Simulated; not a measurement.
# Tl2Ba3Re2O5, PBE with spin-orbit coupling: a self-consistent calculation at fixed positions

Program: an electronic-structure code (development build), plane waves with its own PAW datasets. The cell is a known structure type with other elements put in, at an estimated volume. It was generated, and needn't be a real material.

## Input

Lengths are in Å, energies in eV and positions fractional. Keys for the starting density, mixing and convergence are left out.

```yaml
crystal:
  lattice:
    - [0.0, 4.187858, 0.0]
    - [4.187858, 0.0, 0.0]
    - [2.093929, 2.093929, -12.211015]
  atoms:
    - { symbol: Tl, position: [0.5828, 0.5828, 0.8344] }
    - { symbol: Tl, position: [0.4172, 0.4172, 0.1656] }
    - { symbol: Ba, position: [0.0, 0.0, 0.0] }
    - { symbol: Ba, position: [0.1643, 0.1643, 0.6714] }
    - { symbol: Ba, position: [0.8357, 0.8357, 0.3286] }
    - { symbol: Re, position: [0.7095, 0.7095, 0.581] }
    - { symbol: Re, position: [0.2905, 0.2905, 0.419] }
    - { symbol: O, position: [0.5, 0.5, 0.0] }
    - { symbol: O, position: [0.5907, 0.0907, 0.8186] }
    - { symbol: O, position: [0.0907, 0.5907, 0.8186] }
    - { symbol: O, position: [0.4093, 0.9093, 0.1814] }
    - { symbol: O, position: [0.9093, 0.4093, 0.1814] }
kpoints:
  mp_grid: { grid: [4, 4, 2], shift: [0.5, 0.5, 0.0] }
magnetization:
  noncollinear: true
  spin_orbit: true
scf:
  occupations: { method: methfessel_paxton, width: 0.0101 }
hamiltonian:
  pseudopotentials: { kind: paw_fr }
  xc: pbe
basis:
  ecutwfc: 420
```

## Result

- Free energy: -65437.9105 eV per cell, -5453.1592 eV per atom (its zero depends on the PAW datasets)
- Energy extrapolated to zero smearing: -65437.9103 eV per cell
- Valence electrons: 116
- k-points at the start of the run: 12
- Spin: spinor wavefunctions, with every site's spin moment under 0.01 μB

Electrons near each atom are the smooth valence density's integral over a sphere (radii in Å: Tl 1.40, Ba 1.40, Re 1.40, O 0.95). The spheres may overlap, only waves up to 11 Å⁻¹ are summed, and the values aren't ionic charges.

| Atom | Electrons |
|---|---|
| Tl 1 | 11.81 |
| Tl 2 | 11.81 |
| Ba 3 | 7.35 |
| Ba 4 | 7.52 |
| Ba 5 | 7.52 |
| Re 6 | 13.24 |
| Re 7 | 13.24 |
| O 8 | 5.73 |
| O 9 | 5.67 |
| O 10 | 5.67 |
| O 11 | 5.67 |
| O 12 | 5.67 |

Long-wave Fourier components of the smooth valence density, as its integral over the cell times exp(-iG·r), in electrons:

| h k l | d, Å | Re | Im |
|---|---|---|---|
| 0 0 1 | 12.211 | 3.67 | 0.00 |
| 0 0 2 | 6.106 | -7.07 | 0.00 |
| 0 1 0 | 4.128 | -15.2 | 0.00 |
| 0 1 1 | 4.128 | -15.2 | 0.00 |
| 1 0 0 | 4.128 | -15.2 | 0.00 |
| 1 0 1 | 4.128 | -15.2 | 0.00 |
| 0 0 3 | 4.070 | -17.7 | 0.00 |
| 0 1 2 | 3.724 | 3.70 | 0.00 |
| 0 1 -1 | 3.724 | 3.71 | 0.00 |
| 1 0 2 | 3.724 | 3.70 | 0.00 |
| 1 0 -1 | 3.724 | 3.71 | 0.00 |
| 0 1 3 | 3.179 | -1.70 | 0.00 |
| 0 1 -2 | 3.179 | -1.70 | 0.00 |
| 1 0 3 | 3.179 | -1.70 | 0.00 |

This state isn't known to be the ground state.
